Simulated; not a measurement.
# ThHg3, r2SCAN0: a self-consistent calculation at fixed positions

Program: an electronic-structure code (development build), plane waves with its own PAW datasets. The cell is a known structure type with other elements put in, at an estimated volume. It was generated, and needn't be a real material.

## Input

Lengths are in Å, energies in eV and positions fractional. Keys for the starting density, mixing and convergence are left out.

```yaml
crystal:
  lattice:
    - [4.676349, 0.0, 0.0]
    - [0.0, 4.676349, 0.0]
    - [0.0, 0.0, 4.676349]
  atoms:
    - { symbol: Th, position: [0.0, 0.0, 0.0] }
    - { symbol: Hg, position: [0.0, 0.5, 0.5] }
    - { symbol: Hg, position: [0.5, 0.0, 0.5] }
    - { symbol: Hg, position: [0.5, 0.5, 0.0] }
kpoints:
  mp_grid: { grid: [2, 2, 2], shift: [0, 0, 0] }
magnetization:
  spin_polarized: false
scf:
  occupations: { method: fermi_dirac }
hamiltonian:
  pseudopotentials: { kind: paw }
  xc: r2scan0
basis:
  ecutwfc: 500
```

## Result

The hybrid ran on the mesh above. Its free energy and density were then corrected to a 4×4×4 mesh, by adding the change that an r2SCAN run showed between the two meshes.

- Free energy: -54717.3683 eV per cell, -13679.3421 eV per atom (its zero depends on the PAW datasets)
- Valence electrons: 72
- k-points at the start of the run: 4
- Spin: not polarised

Electrons near each atom are the smooth valence density's integral over a sphere (radii in Å: Th 1.40, Hg 1.40). The spheres may overlap, only waves up to 11 Å⁻¹ are summed, and the values aren't ionic charges.

| Atom | Electrons |
|---|---|
| Th 1 | 8.37 |
| Hg 2 | 18.65 |
| Hg 3 | 18.65 |
| Hg 4 | 18.65 |

Long-wave Fourier components of the smooth valence density, as the integral over the cell of the density times exp(-iG·r), in electrons:

| h k l | d, Å | Re | Im |
|---|---|---|---|
| 0 0 1 | 4.676 | -9.18 | 0.00 |
| 0 1 0 | 4.676 | -9.18 | 0.00 |
| 1 0 0 | 4.676 | -9.18 | 0.00 |
| 0 1 1 | 3.307 | -9.15 | 0.00 |
| 0 1 -1 | 3.307 | -9.15 | 0.00 |
| 1 0 1 | 3.307 | -9.15 | 0.00 |
| 1 0 -1 | 3.307 | -9.15 | 0.00 |
| 1 1 0 | 3.307 | -9.15 | 0.00 |
| 1 -1 0 | 3.307 | -9.15 | 0.00 |
| 1 1 1 | 2.700 | 36.9 | 0.00 |
| 1 1 -1 | 2.700 | 36.9 | 0.00 |
| 1 -1 1 | 2.700 | 36.9 | 0.00 |
| 1 -1 -1 | 2.700 | 36.9 | 0.00 |
| 0 0 2 | 2.338 | 31.0 | 0.00 |

This state isn't known to be the ground state.
